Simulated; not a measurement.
# CsSbF3, r2SCAN: a self-consistent calculation at fixed positions

Program: an electronic-structure code (development build), plane waves with its own PAW datasets. The cell is a known structure type with other elements put in, then strained and with its atoms displaced. It was generated, and needn't be a real material.

## Input

Lengths are in Å, energies in eV and positions fractional. Keys for the starting density, mixing and convergence are left out.

```yaml
crystal:
  lattice:
    - [4.447558, -0.002446, -0.132863]
    - [-0.002446, 4.602314, -0.13095]
    - [-0.132863, -0.13095, 4.794315]
  atoms:
    - { symbol: Cs, position: [0.01025, 0.013424, 0.986946] }
    - { symbol: Sb, position: [0.508364, 0.493507, 0.566171] }
    - { symbol: F, position: [0.028763, 0.492911, 0.500958] }
    - { symbol: F, position: [0.503896, 0.987786, 0.507989] }
    - { symbol: F, position: [0.531877, 0.536168, 0.105027] }
kpoints:
  mp_grid: { grid: [4, 4, 4], shift: [0.5, 0.0, 0.5] }
magnetization:
  spin_polarized: false
scf:
  occupations: { method: fermi_dirac }
  lower_state_search: "off"
hamiltonian:
  pseudopotentials: { kind: paw }
  xc: r2scan
basis:
  ecutwfc: 500
```

## Result

- Free energy: -14616.0132 eV per cell, -2923.2026 eV per atom (its zero depends on the PAW datasets)
- Energy extrapolated to zero smearing: -14615.9818 eV per cell
- Valence electrons: 45
- k-points at the start of the run: 32
- Spin: not polarised

Electrons near each atom are the smooth valence density's integral over a sphere (radii in Å: Cs 1.40, Sb 1.40, F 0.96). The spheres may overlap, only waves up to 11 Å⁻¹ are summed, and the values aren't ionic charges.

| Atom | Electrons |
|---|---|
| Cs 1 | 6.70 |
| Sb 2 | 12.90 |
| F 3 | 6.72 |
| F 4 | 6.69 |
| F 5 | 6.69 |

Long-wave Fourier components of the smooth valence density, as its integral over the cell times exp(-iG·r), in electrons:

| h k l | d, Å | Re | Im |
|---|---|---|---|
| 0 0 1 | 4.782 | -12.8 | 1.59 |
| 0 1 0 | 4.597 | -12.2 | 0.73 |
| 1 0 0 | 4.442 | -12.4 | 0.58 |
| 0 1 -1 | 3.411 | 7.05 | 0.81 |
| 1 0 -1 | 3.353 | 7.42 | 1.49 |
| 0 1 1 | 3.225 | 8.31 | 1.09 |
| 1 -1 0 | 3.200 | 7.09 | 1.16 |
| 1 1 0 | 3.189 | 6.43 | -2.52 |
| 1 0 1 | 3.165 | 7.82 | 0.76 |
| 1 1 -1 | 2.757 | 10.3 | -2.81 |
| 1 -1 -1 | 2.663 | 8.82 | -0.81 |
| 1 -1 1 | 2.656 | 9.46 | -0.77 |
| 1 1 1 | 2.560 | 7.32 | -2.03 |
| 0 0 2 | 2.391 | 16.9 | -10.3 |

This state isn't known to be the ground state.
